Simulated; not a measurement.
# FeF6Rb2K, r2SCAN: a self-consistent calculation at fixed positions

Program: an electronic-structure code (development build), plane waves with its own PAW datasets. The cell is a slab in vacuum. It was generated, and needn't be a real material.

## Input

Lengths are in Å, energies in eV and positions fractional. Keys for the starting density, mixing and convergence are left out.

```yaml
crystal:
  lattice:
    - [6.358417, 0.0, 0.0]
    - [-3.181211, -5.472755, 0.0]
    - [0.0, 0.0, 14.552871]
  atoms:
    - { symbol: Fe, position: [0.873071, 0.118896, 0.129081] }
    - { symbol: F, position: [0.001437, 0.966664, 0.198671] }
    - { symbol: F, position: [0.039085, 0.426544, 0.202185] }
    - { symbol: F, position: [0.752332, 0.271027, 0.0533] }
    - { symbol: F, position: [0.733868, 0.845925, 0.053932] }
    - { symbol: F, position: [0.127993, 0.253405, 0.054236] }
    - { symbol: F, position: [0.582693, 0.961504, 0.211166] }
    - { symbol: Rb, position: [0.53013, 0.444642, 0.224073] }
    - { symbol: Rb, position: [0.192954, 0.779148, 0.048071] }
    - { symbol: K, position: [0.170761, 0.773194, 0.313588] }
kpoints:
  mp_grid: { grid: [4, 4, 1], shift: [0.0, 0.5, 0.0] }
magnetization:
  spin_polarized: true
scf:
  occupations: { method: fermi_dirac }
hamiltonian:
  pseudopotentials: { kind: paw }
  xc: r2scan
basis:
  ecutwfc: 500
```

## Result

- Free energy: -17451.5787 eV per cell, -1745.1579 eV per atom (its zero depends on the PAW datasets)
- Energy extrapolated to zero smearing: -17451.5778 eV per cell
- Valence electrons: 85
- k-points at the start of the run: 8
- Spin: collinear
- Total spin moment of the cell: about 5.0 μB

Electrons near each atom are the smooth valence density's integral over a sphere (radii in Å: Fe 1.40, F 0.96, Rb 1.40, K 1.40). The spheres may overlap, only waves up to 11 Å⁻¹ are summed, and the values aren't ionic charges. The spin moments are the program's own, from other spheres that don't overlap.

| Atom | Electrons | Spin moment, μB |
|---|---|---|
| Fe 1 | 16.70 | 3.83 |
| F 2 | 6.77 | 0.08 |
| F 3 | 6.74 | 0.06 |
| F 4 | 6.74 | 0.13 |
| F 5 | 6.74 | 0.14 |
| F 6 | 6.77 | 0.16 |
| F 7 | 6.73 | 0.06 |
| Rb 8 | 7.42 | 0.00 |
| Rb 9 | 7.43 | 0.00 |
| K 10 | 7.83 | 0.00 |

Long-wave Fourier components of the smooth valence density, as its integral over the cell times exp(-iG·r), in electrons:

| h k l | d, Å | Re | Im |
|---|---|---|---|
| 0 0 1 | 14.553 | 43.2 | -57.3 |
| 0 0 2 | 7.276 | -8.34 | -40.1 |
| 1 -1 0 | 5.499 | -5.59 | 18.5 |
| 1 0 0 | 5.497 | 20.3 | 8.84 |
| 0 1 0 | 5.473 | 15.9 | -5.84 |
| 1 -1 1 | 5.144 | 12.0 | 20.2 |
| 1 -1 -1 | 5.144 | -11.3 | 13.5 |
| 1 0 1 | 5.143 | 17.9 | -0.78 |
| 1 0 -1 | 5.143 | 7.61 | 24.3 |
| 0 1 1 | 5.122 | 7.89 | -20.8 |
| 0 1 -1 | 5.122 | 14.1 | -0.48 |
| 0 0 3 | 4.851 | -7.25 | -9.37 |
| 1 -1 2 | 4.387 | 21.7 | -1.25 |
| 1 -1 -2 | 4.387 | -21.4 | 5.87 |

This state isn't known to be the ground state.
